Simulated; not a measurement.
# Mg8O7N, r2SCAN: a self-consistent calculation at fixed positions

Program: an electronic-structure code (development build), plane waves with its own PAW datasets. The cell is a crystal's, with a point defect. It was generated, and needn't be a real material.

## Input

Lengths are in Å, energies in eV and positions fractional. Keys for the starting density, mixing and convergence are left out.

```yaml
crystal:
  lattice:
    - [0.0, 4.23330467, 4.23330467]
    - [4.23330467, 0.0, 4.23330467]
    - [4.23330467, 4.23330467, 0.0]
  atoms:
    - { symbol: Mg, position: [0.0, 0.0, 0.0] }
    - { symbol: Mg, position: [0.0, 0.0, 0.5] }
    - { symbol: Mg, position: [0.0, 0.5, 0.0] }
    - { symbol: Mg, position: [0.0, 0.5, 0.5] }
    - { symbol: Mg, position: [0.5, 0.0, 0.0] }
    - { symbol: Mg, position: [0.5, 0.0, 0.5] }
    - { symbol: Mg, position: [0.5, 0.5, 0.0] }
    - { symbol: Mg, position: [0.5, 0.5, 0.5] }
    - { symbol: O, position: [0.25, 0.25, 0.25] }
    - { symbol: O, position: [0.25, 0.25, 0.75] }
    - { symbol: O, position: [0.25, 0.75, 0.25] }
    - { symbol: O, position: [0.25, 0.75, 0.75] }
    - { symbol: O, position: [0.75, 0.25, 0.25] }
    - { symbol: O, position: [0.75, 0.25, 0.75] }
    - { symbol: O, position: [0.75, 0.75, 0.25] }
    - { symbol: "N", position: [0.75, 0.75, 0.75], spin: 1.0 }
kpoints:
  mp_grid: { grid: [4, 4, 4], shift: [0.0, 0.0, 0.0] }
magnetization:
  spin_polarized: true
scf:
  occupations: { method: fermi_dirac, width: 0.0631 }
hamiltonian:
  pseudopotentials: { kind: paw }
  xc: r2scan
basis:
  ecutwfc: 500
```

## Result

- Free energy: -19799.3570 eV per cell, -1237.4598 eV per atom (its zero depends on the PAW datasets)
- Energy extrapolated to zero smearing: -19799.3357 eV per cell
- Valence electrons: 127
- k-points at the start of the run: 8
- Spin: collinear
- Total spin moment of the cell: about 1.0 μB

Electrons near each atom are the smooth valence density's integral over a sphere (radii in Å: Mg 1.40, O 0.95, N 1.02). The spheres may overlap, only waves up to 11 Å⁻¹ are summed, and the values aren't ionic charges. The spin moments are the program's own, from other spheres that don't overlap.

| Atom | Electrons | Spin moment, μB |
|---|---|---|
| Mg 1 | 9.64 | 0.00 |
| Mg 2 | 9.69 | 0.00 |
| Mg 3 | 9.69 | 0.00 |
| Mg 4 | 9.69 | 0.00 |
| Mg 5 | 9.69 | 0.00 |
| Mg 6 | 9.69 | 0.00 |
| Mg 7 | 9.69 | 0.00 |
| Mg 8 | 9.64 | 0.00 |
| O 9 | 5.82 | 0.00 |
| O 10 | 5.81 | 0.05 |
| O 11 | 5.81 | 0.05 |
| O 12 | 5.81 | 0.05 |
| O 13 | 5.81 | 0.05 |
| O 14 | 5.81 | 0.05 |
| O 15 | 5.81 | 0.05 |
| N 16 | 4.90 | 0.61 |

Long-wave Fourier components of the smooth valence density, as its integral over the cell times exp(-iG·r), in electrons:

| h k l | d, Å | Re | Im |
|---|---|---|---|
| 0 0 1 | 4.888 | 0.00 | -1.00 |
| 0 1 0 | 4.888 | 0.00 | -1.00 |
| 1 0 0 | 4.888 | 0.00 | -1.00 |
| 1 1 1 | 4.888 | 0.00 | 1.00 |
| 0 1 1 | 4.233 | 1.00 | 0.00 |
| 1 0 1 | 4.233 | 1.00 | 0.00 |
| 1 1 0 | 4.233 | 1.00 | 0.00 |
| 0 1 -1 | 2.993 | -1.05 | 0.00 |
| 1 0 -1 | 2.993 | -1.05 | 0.00 |
| 1 1 2 | 2.993 | -1.05 | 0.00 |
| 1 2 1 | 2.993 | -1.05 | 0.00 |
| 1 -1 0 | 2.993 | -1.05 | 0.00 |
| 2 1 1 | 2.993 | -1.05 | 0.00 |
| 0 1 2 | 2.553 | 0.00 | 1.07 |

This state isn't known to be the ground state.
